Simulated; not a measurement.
# Pd2Tl2, PBE: a self-consistent calculation at fixed positions

Program: an electronic-structure code (development build), plane waves with its own PAW datasets. The cell is a known structure type with other elements put in, then strained and with its atoms displaced. It was generated, and needn't be a real material.

## Input

Lengths are in Å, energies in eV and positions fractional. Keys for the starting density, mixing and convergence are left out.

```yaml
crystal:
  lattice:
    - [1.962756, 3.385581, 0.003816]
    - [-1.978282, 3.394545, -0.012495]
    - [0.022282, -0.006846, 5.403288]
  atoms:
    - { symbol: Pd, position: [0.989936, 0.013105, 0.995139], spin: 1, spin_axis: [0.88833, -0.01299, -0.45901] }
    - { symbol: Pd, position: [0.99711, 0.985493, 0.513905], spin: 1, spin_axis: [0.54175, -0.52618, -0.65547] }
    - { symbol: Tl, position: [0.349658, 0.32363, 0.261648] }
    - { symbol: Tl, position: [0.635076, 0.672028, 0.748829] }
kpoints:
  mp_grid: { grid: [5, 5, 4], shift: [0.5, 0.5, 0.5] }
magnetization:
  noncollinear: true
  spin_orbit: false
scf:
  occupations: { method: cold, width: 0.0102 }
hamiltonian:
  pseudopotentials: { kind: paw }
  xc: pbe
basis:
  ecutwfc: 420
```

## Result

- Free energy: -36833.1524 eV per cell, -9208.2881 eV per atom (its zero depends on the PAW datasets)
- Energy extrapolated to zero smearing: -36833.1524 eV per cell
- Valence electrons: 62
- k-points at the start of the run: 50
- Spin: spinor wavefunctions, with every site's spin moment under 0.01 μB

Electrons near each atom are the smooth valence density's integral over a sphere (radii in Å: Pd 1.40, Tl 1.40). The spheres may overlap, only waves up to 11 Å⁻¹ are summed, and the values aren't ionic charges.

| Atom | Electrons |
|---|---|
| Pd 1 | 17.63 |
| Pd 2 | 17.70 |
| Tl 3 | 11.56 |
| Tl 4 | 11.65 |

Long-wave Fourier components of the smooth valence density, as its integral over the cell times exp(-iG·r), in electrons:

| h k l | d, Å | Re | Im |
|---|---|---|---|
| 0 0 1 | 5.403 | -0.78 | 1.87 |
| 0 1 0 | 3.414 | 18.3 | 0.01 |
| 1 0 0 | 3.400 | 15.8 | 0.57 |
| 1 1 0 | 3.390 | 19.1 | 0.76 |
| 0 1 -1 | 2.897 | 12.1 | -2.75 |
| 1 0 1 | 2.886 | -9.96 | 1.70 |
| 0 1 1 | 2.875 | -11.4 | -0.41 |
| 1 1 -1 | 2.875 | -11.5 | -3.88 |
| 1 0 -1 | 2.870 | 10.6 | 0.03 |
| 1 1 1 | 2.868 | 12.1 | 0.23 |
| 0 0 2 | 2.702 | 8.92 | -0.40 |
| 0 1 -2 | 2.127 | 19.1 | 1.24 |
| 1 0 2 | 2.121 | 21.8 | -0.36 |
| 1 1 -2 | 2.115 | 19.7 | 2.11 |

This state isn't known to be the ground state.
